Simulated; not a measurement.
# Cs2Ho2Zn2Cr6, a composed functional: a self-consistent calculation at fixed positions

Program: an electronic-structure code (development build), plane waves with its own PAW datasets. The cell is a known structure type with other elements put in, at an estimated volume. It was generated, and needn't be a real material.

## Input

Lengths are in Å, energies in eV and positions fractional. Keys for the starting density, mixing and convergence are left out.

```yaml
crystal:
  lattice:
    - [3.844782, 0.0, 0.0]
    - [1.922391, -7.345422, 0.0]
    - [0.0, 0.0, -10.175788]
  atoms:
    - { symbol: Cs, position: [0.74448, 0.51104, 0.75] }
    - { symbol: Cs, position: [0.25552, 0.48896, 0.25] }
    - { symbol: Ho, position: [0.0, 0.0, 0.0] }
    - { symbol: Ho, position: [0.0, 0.0, 0.5] }
    - { symbol: Zn, position: [0.46034, 0.07932, 0.75] }
    - { symbol: Zn, position: [0.53966, 0.92068, 0.25] }
    - { symbol: Cr, position: [0.3776, 0.2448, 0.94405] }
    - { symbol: Cr, position: [0.6224, 0.7552, 0.44405] }
    - { symbol: Cr, position: [0.6224, 0.7552, 0.05595] }
    - { symbol: Cr, position: [0.3776, 0.2448, 0.55595] }
    - { symbol: Cr, position: [0.05887, 0.88226, 0.75] }
    - { symbol: Cr, position: [0.94113, 0.11774, 0.25] }
kpoints:
  mp_grid: { grid: [5, 3, 2], shift: [0.5, 0.5, 0.5] }
magnetization:
  spin_polarized: false
scf:
  occupations: { method: fermi_dirac, width: 0.0459 }
  lower_state_search: standard
hamiltonian:
  pseudopotentials: { kind: paw }
  xc: { exchange: r2scan, correlation: pbesol }
basis:
  ecutwfc: 500
```

## Result

- Free energy: -61021.5474 eV per cell, -5085.1290 eV per atom (its zero depends on the PAW datasets)
- Energy extrapolated to zero smearing: -61021.4327 eV per cell
- Valence electrons: 168
- k-points at the start of the run: 8
- Spin: not polarised

Electrons near each atom are the smooth valence density's integral over a sphere (radii in Å: Cs 1.40, Ho 1.40, Zn 1.40, Cr 1.40). The spheres may overlap, only waves up to 11 Å⁻¹ are summed, and the values aren't ionic charges.

| Atom | Electrons |
|---|---|
| Cs 1 | 6.76 |
| Cs 2 | 6.76 |
| Ho 3 | 19.27 |
| Ho 4 | 19.27 |
| Zn 5 | 11.80 |
| Zn 6 | 11.80 |
| Cr 7 | 13.10 |
| Cr 8 | 13.10 |
| Cr 9 | 13.10 |
| Cr 10 | 13.10 |
| Cr 11 | 13.19 |
| Cr 12 | 13.19 |

Long-wave Fourier components of the smooth valence density, as its integral over the cell times exp(-iG·r), in electrons:

| h k l | d, Å | Re | Im |
|---|---|---|---|
| 0 1 0 | 7.345 | 64.7 | 0.00 |
| 0 1 1 | 5.956 | 9.89 | 0.00 |
| 0 1 -1 | 5.956 | -9.89 | 0.00 |
| 0 0 2 | 5.088 | 15.2 | 0.00 |
| 0 1 2 | 4.183 | 9.77 | 0.00 |
| 0 1 -2 | 4.183 | 9.77 | 0.00 |
| 1 0 0 | 3.720 | 1.62 | 0.00 |
| 1 1 0 | 3.720 | 1.63 | 0.00 |
| 0 2 0 | 3.673 | 8.86 | 0.00 |
| 1 0 1 | 3.493 | 13.9 | 0.00 |
| 1 0 -1 | 3.493 | -13.9 | 0.00 |
| 1 1 1 | 3.493 | -13.9 | 0.00 |
| 1 1 -1 | 3.493 | 13.9 | 0.00 |
| 0 2 1 | 3.455 | -3.02 | 0.00 |

This state isn't known to be the ground state.
